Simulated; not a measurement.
# YH5, LC-ωPBE: a self-consistent calculation at fixed positions

Program: an electronic-structure code (development build), plane waves with its own PAW datasets. The system is an isolated atom, molecule or cluster in a periodic box.

## Input

Lengths are in Å, energies in eV and positions fractional. Keys for the starting density, mixing and convergence are left out.

```yaml
crystal:
  lattice:
    - [12.654396, 0.0, 0.0]
    - [0.0, 12.654396, 0.0]
    - [0.0, 0.0, 12.654396]
  atoms:
    - { symbol: "Y", position: [0.5, 0.5, 0.5] }
    - { symbol: H, position: [0.662144769, 0.5, 0.5] }
    - { symbol: H, position: [0.418927615, 0.640421489, 0.5] }
    - { symbol: H, position: [0.418927615, 0.359578511, 0.5] }
    - { symbol: H, position: [0.5, 0.5, 0.662144769] }
    - { symbol: H, position: [0.5, 0.5, 0.337855231] }
kpoints:
  mp_grid: { grid: [1, 1, 1], shift: [0, 0, 0] }
magnetization:
  spin_polarized: false
scf:
  occupations: { method: fermi_dirac }
hamiltonian:
  pseudopotentials: { kind: paw }
  xc: lc_wpbe
basis:
  ecutwfc: 420
```

## Result

- Free energy: -3918.3144 eV per cell, -653.0524 eV per atom (its zero depends on the PAW datasets)
- Valence electrons: 16
- k-points at the start of the run: 1
- Spin: not polarised

Electrons near each atom are the smooth valence density's integral over a sphere (radii in Å: Y 1.40, H 0.66). The spheres may overlap, only waves up to 11 Å⁻¹ are summed, and the values aren't ionic charges.

| Atom | Electrons |
|---|---|
| Y 1 | 8.90 |
| H 2 | 0.65 |
| H 3 | 0.65 |
| H 4 | 0.65 |
| H 5 | 0.41 |
| H 6 | 0.41 |

Long-wave Fourier components of the smooth valence density, as its integral over the cell times exp(-iG·r), in electrons:

| h k l | d, Å | Re | Im |
|---|---|---|---|
| 0 0 1 | 12.654 | -14.7 | 0.00 |
| 0 1 0 | 12.654 | -14.3 | 0.00 |
| 1 0 0 | 12.654 | -14.3 | -0.18 |
| 0 1 1 | 8.948 | 13.1 | 0.00 |
| 0 1 -1 | 8.948 | 13.1 | 0.00 |
| 1 0 1 | 8.948 | 13.1 | 0.17 |
| 1 0 -1 | 8.948 | 13.1 | 0.17 |
| 1 1 0 | 8.948 | 12.9 | -0.32 |
| 1 -1 0 | 8.948 | 12.9 | -0.32 |
| 1 1 1 | 7.306 | -11.8 | 0.31 |
| 1 1 -1 | 7.306 | -11.8 | 0.31 |
| 1 -1 1 | 7.306 | -11.8 | 0.31 |
| 1 -1 -1 | 7.306 | -11.8 | 0.31 |
| 0 0 2 | 6.327 | 11.8 | 0.00 |

A later search on this cell and these settings reached a state 247 meV per atom lower, so the state above isn't the ground state.
